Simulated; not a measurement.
# Co2O2CaP2, a composed functional: a self-consistent calculation at fixed positions

Program: an electronic-structure code (development build), plane waves with its own PAW datasets. The cell is a known structure type with other elements put in, at an estimated volume. It was generated, and needn't be a real material.

## Input

Lengths are in Å, energies in eV and positions fractional. Keys for the starting density, mixing and convergence are left out.

```yaml
crystal:
  lattice:
    - [2.521823, 4.367923, 0.0]
    - [-2.521823, 4.367923, 0.0]
    - [0.0, 0.0, 7.4681]
  atoms:
    - { symbol: Co, position: [0.6667, 0.6666, 0.7] }
    - { symbol: Co, position: [0.3333, 0.3334, 0.3] }
    - { symbol: O, position: [0.6667, 0.6666, 0.45] }
    - { symbol: O, position: [0.3333, 0.3334, 0.55] }
    - { symbol: Ca, position: [0.0, 0.0, 0.0] }
    - { symbol: P, position: [0.6667, 0.6666, 0.25] }
    - { symbol: P, position: [0.3333, 0.3334, 0.75] }
kpoints:
  mp_grid: { grid: [4, 4, 3], shift: [0.0, 0.0, 0.0] }
magnetization:
  spin_polarized: false
scf:
  occupations: { method: fermi_dirac }
  lower_state_search: "off"
hamiltonian:
  pseudopotentials: { kind: paw }
  xc: { exchange: r2scan, correlation: pbe }
basis:
  ecutwfc: 500
```

## Result

- Free energy: -14731.9362 eV per cell, -2104.5623 eV per atom (its zero depends on the PAW datasets)
- Energy extrapolated to zero smearing: -14731.7424 eV per cell
- Valence electrons: 66
- k-points at the start of the run: 17
- Spin: not polarised

Electrons near each atom are the smooth valence density's integral over a sphere (radii in Å: Co 1.39, O 0.95, Ca 1.40, P 1.39). The spheres may overlap, only waves up to 11 Å⁻¹ are summed, and the values aren't ionic charges.

| Atom | Electrons |
|---|---|
| Co 1 | 16.23 |
| Co 2 | 16.23 |
| O 3 | 5.95 |
| O 4 | 5.95 |
| Ca 5 | 8.20 |
| P 6 | 5.66 |
| P 7 | 5.66 |

Long-wave Fourier components of the smooth valence density, as its integral over the cell times exp(-iG·r), in electrons:

| h k l | d, Å | Re | Im |
|---|---|---|---|
| 0 0 1 | 7.468 | -12.2 | 0.00 |
| 0 1 0 | 4.368 | -15.7 | 0.00 |
| 1 0 0 | 4.368 | -15.7 | 0.00 |
| 1 1 0 | 4.368 | -15.7 | 0.00 |
| 0 1 1 | 3.770 | -0.31 | 0.00 |
| 0 1 -1 | 3.770 | 31.2 | 0.00 |
| 1 0 1 | 3.770 | -0.33 | 0.00 |
| 1 0 -1 | 3.770 | 31.2 | 0.00 |
| 1 1 1 | 3.770 | 31.2 | 0.00 |
| 1 1 -1 | 3.770 | -0.33 | 0.00 |
| 0 0 2 | 3.734 | -12.9 | 0.00 |
| 0 1 2 | 2.838 | 21.4 | 0.00 |
| 0 1 -2 | 2.838 | 5.04 | 0.00 |
| 1 0 2 | 2.838 | 21.4 | 0.00 |

This state isn't known to be the ground state.
